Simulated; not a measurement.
# Sn2P2O6H2, r2SCAN: a self-consistent calculation at fixed positions

Program: an electronic-structure code (development build), plane waves with its own PAW datasets. The cell is strained, with displaced atoms. It was generated, and needn't be a real material.

## Input

Lengths are in Å, energies in eV and positions fractional. Keys for the starting density, mixing and convergence are left out.

```yaml
crystal:
  lattice:
    - [4.621218, -0.188679, 4.181977]
    - [3.537347, -6.214095, 0.248303]
    - [2.305541, 0.103901, -4.093437]
  atoms:
    - { symbol: Sn, position: [0.761188, 0.27172, 0.825787] }
    - { symbol: Sn, position: [0.029627, 0.726296, 0.58052] }
    - { symbol: P, position: [0.340395, 0.295445, 0.211396] }
    - { symbol: P, position: [0.656537, 0.724078, 0.031879] }
    - { symbol: O, position: [0.573677, 0.156855, 0.196523] }
    - { symbol: O, position: [0.792124, 0.835063, 0.839973] }
    - { symbol: O, position: [0.140624, 0.450146, 0.998572] }
    - { symbol: O, position: [0.599694, 0.567036, 0.911601] }
    - { symbol: O, position: [0.375607, 0.404989, 0.444907] }
    - { symbol: O, position: [0.79958, 0.600225, 0.348061] }
    - { symbol: H, position: [0.255573, 0.148667, 0.379009] }
    - { symbol: H, position: [0.420282, 0.854714, 0.97849] }
kpoints:
  mp_grid: { grid: [4, 3, 4], shift: [0.5, 0.0, 0.0] }
magnetization:
  spin_polarized: false
scf:
  occupations: { method: methfessel_paxton, width: 0.1125 }
  lower_state_search: "off"
hamiltonian:
  pseudopotentials: { kind: paw }
  xc: r2scan
basis:
  ecutwfc: 500
```

## Result

- Free energy: -17037.8857 eV per cell, -1419.8238 eV per atom (its zero depends on the PAW datasets)
- Energy extrapolated to zero smearing: -17037.8857 eV per cell
- Valence electrons: 76
- k-points at the start of the run: 24
- Spin: not polarised

Electrons near each atom are the smooth valence density's integral over a sphere (radii in Å: Sn 1.40, P 1.39, O 0.95, H 0.66). The spheres may overlap, only waves up to 11 Å⁻¹ are summed, and the values aren't ionic charges.

| Atom | Electrons |
|---|---|
| Sn 1 | 11.98 |
| Sn 2 | 12.09 |
| P 3 | 11.16 |
| P 4 | 9.13 |
| O 5 | 6.04 |
| O 6 | 5.81 |
| O 7 | 6.25 |
| O 8 | 6.02 |
| O 9 | 5.96 |
| O 10 | 6.04 |
| H 11 | 0.73 |
| H 12 | 0.86 |

Long-wave Fourier components of the smooth valence density, as its integral over the cell times exp(-iG·r), in electrons:

| h k l | d, Å | Re | Im |
|---|---|---|---|
| 0 1 0 | 6.161 | -17.6 | 0.91 |
| 1 1 0 | 5.564 | -4.01 | 17.9 |
| 1 0 0 | 5.337 | 0.63 | 15.8 |
| 0 0 1 | 4.339 | 5.53 | 6.48 |
| 0 1 1 | 4.249 | -6.00 | -7.56 |
| 1 0 -1 | 4.116 | 1.93 | 0.41 |
| 1 1 -1 | 3.530 | -2.01 | -22.8 |
| 1 2 0 | 3.488 | 1.36 | -8.76 |
| 1 -1 -1 | 3.325 | 0.27 | 18.1 |
| 1 1 1 | 3.323 | 1.04 | 1.32 |
| 1 -1 0 | 3.322 | 1.54 | -9.85 |
| 0 1 -1 | 3.108 | 5.19 | -7.36 |
| 0 2 0 | 3.080 | -13.4 | -0.95 |
| 2 1 0 | 3.036 | 5.26 | 11.5 |

This state isn't known to be the ground state.
